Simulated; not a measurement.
# Pd, r2SCAN0: a self-consistent calculation at fixed positions

Program: an electronic-structure code (development build), plane waves with its own PAW datasets. The cell is a known structure type with other elements put in, then strained and with its atoms displaced. It was generated, and needn't be a real material.

## Input

Lengths are in Å, energies in eV and positions fractional. Keys for the starting density, mixing and convergence are left out.

```yaml
crystal:
  lattice:
    - [0.03687, 1.80671, 1.82801]
    - [1.836872, -0.110219, 1.9751]
    - [1.827299, 1.944226, -0.100646]
  atoms:
    - { symbol: Pd, position: [0.945082, 0.999902, 0.035442] }
kpoints:
  mp_grid: { grid: [6, 5, 5], shift: [0, 0, 0] }
magnetization:
  spin_polarized: false
scf:
  occupations: { method: cold, width: 0.0378 }
hamiltonian:
  pseudopotentials: { kind: paw }
  xc: r2scan0
basis:
  ecutwfc: 500
```

## Result

The hybrid ran on the mesh above. Its free energy and density were then corrected to a 8×8×8 mesh, by adding the change that an r2SCAN run showed between the two meshes.

- Free energy: -6984.3420 eV per cell, -6984.3420 eV per atom (its zero depends on the PAW datasets)
- Valence electrons: 18
- k-points at the start of the run: 76
- Spin: not polarised

Electrons near each atom are the smooth valence density's integral over a sphere (radii in Å: Pd 1.40). The spheres may overlap, only waves up to 11 Å⁻¹ are summed, and the values aren't ionic charges.

| Atom | Electrons |
|---|---|
| Pd 1 | 17.61 |

Long-wave Fourier components of the smooth valence density, as its integral over the cell times exp(-iG·r), in electrons:

| h k l | d, Å | Re | Im |
|---|---|---|---|
| 0 1 0 | 2.282 | 8.86 | 0.01 |
| 0 0 1 | 2.267 | 8.59 | -1.94 |
| 1 1 1 | 2.125 | 8.04 | 0.99 |
| 1 0 0 | 2.069 | 7.36 | 2.64 |
| 1 1 0 | 1.939 | 6.66 | 2.40 |
| 1 0 1 | 1.919 | 6.91 | 0.85 |
| 0 1 1 | 1.813 | 6.17 | -1.39 |
| 0 1 -1 | 1.460 | 3.82 | 0.87 |
| 1 2 1 | 1.342 | 3.04 | 0.38 |
| 1 1 2 | 1.329 | 2.96 | -0.30 |
| 1 0 -1 | 1.308 | 2.38 | 1.52 |
| 1 -1 0 | 1.307 | 2.64 | 0.95 |
| 2 1 1 | 1.285 | 2.38 | 1.20 |
| 1 2 0 | 1.211 | 1.97 | 0.71 |

This state isn't known to be the ground state.
